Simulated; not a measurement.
# Be2K2F8Bi, a composed functional: a self-consistent calculation at fixed positions

Program: an electronic-structure code (development build), plane waves with its own PAW datasets. The cell is a known structure type with other elements put in, then strained and with its atoms displaced. It was generated, and needn't be a real material.

## Input

Lengths are in Å, energies in eV and positions fractional. Keys for the starting density, mixing and convergence are left out.

```yaml
crystal:
  lattice:
    - [5.500468, -0.011174, -0.022632]
    - [-2.759911, 4.773092, -0.008188]
    - [-2.78181, 1.56654, 6.8231]
  atoms:
    - { symbol: Be, position: [0.415257, 0.62848, 0.214739] }
    - { symbol: Be, position: [0.617119, 0.41625, 0.781834] }
    - { symbol: K, position: [0.252915, 0.839446, 0.617534] }
    - { symbol: K, position: [0.786956, 0.207846, 0.382841] }
    - { symbol: F, position: [0.306082, 0.656206, 0.994867] }
    - { symbol: F, position: [0.668743, 0.342297, 0.009976] }
    - { symbol: Bi, position: [0.03325, 0.030607, 0.014589] }
    - { symbol: F, position: [0.270354, 0.714663, 0.279963] }
    - { symbol: F, position: [0.301382, 0.268624, 0.293841] }
    - { symbol: F, position: [0.726786, 0.691837, 0.294829] }
    - { symbol: F, position: [0.67948, 0.245376, 0.695069] }
    - { symbol: F, position: [0.284562, 0.304456, 0.708969] }
    - { symbol: F, position: [0.727145, 0.756041, 0.700874] }
kpoints:
  mp_grid: { grid: [4, 4, 3], shift: [0.0, 0.0, 0.5] }
magnetization:
  spin_polarized: false
scf:
  occupations: { method: fermi_dirac }
  lower_state_search: "off"
hamiltonian:
  pseudopotentials: { kind: paw }
  xc: { exchange: { pbe: 0.25, slater: 0.75 }, correlation: lda }
basis:
  ecutwfc: 420
```

## Result

- Free energy: -21803.2203 eV per cell, -1677.1708 eV per atom (its zero depends on the PAW datasets)
- Energy extrapolated to zero smearing: -21803.1558 eV per cell
- Valence electrons: 93
- k-points at the start of the run: 26
- Spin: not polarised

Electrons near each atom are the smooth valence density's integral over a sphere (radii in Å: Be 1.31, K 1.40, F 0.96, Bi 1.40). The spheres may overlap, only waves up to 11 Å⁻¹ are summed, and the values aren't ionic charges.

| Atom | Electrons |
|---|---|
| Be 1 | 6.86 |
| Be 2 | 5.64 |
| K 3 | 7.88 |
| K 4 | 7.86 |
| F 5 | 6.74 |
| F 6 | 6.72 |
| Bi 7 | 12.40 |
| F 8 | 6.80 |
| F 9 | 6.71 |
| F 10 | 6.76 |
| F 11 | 6.75 |
| F 12 | 6.74 |
| F 13 | 6.72 |

Long-wave Fourier components of the smooth valence density, as its integral over the cell times exp(-iG·r), in electrons:

| h k l | d, Å | Re | Im |
|---|---|---|---|
| 0 0 1 | 6.818 | 4.28 | -1.59 |
| 0 1 0 | 4.651 | 1.17 | -2.87 |
| 1 -1 -1 | 4.651 | 2.92 | 0.45 |
| 1 0 0 | 4.621 | -3.86 | -2.88 |
| 1 0 -1 | 4.331 | 9.29 | -0.70 |
| 1 -1 0 | 4.320 | 6.05 | -2.01 |
| 0 1 1 | 4.307 | 4.38 | 2.11 |
| 0 1 -1 | 3.501 | -3.71 | -3.26 |
| 1 -1 -2 | 3.494 | -2.90 | 0.32 |
| 1 0 1 | 3.463 | 1.64 | -5.85 |
| 0 0 2 | 3.409 | -9.34 | -3.71 |
| 1 0 -2 | 3.119 | 14.8 | -1.83 |
| 1 -1 1 | 3.101 | 9.59 | 0.06 |
| 0 1 2 | 3.092 | 11.2 | -5.92 |

This state isn't known to be the ground state.
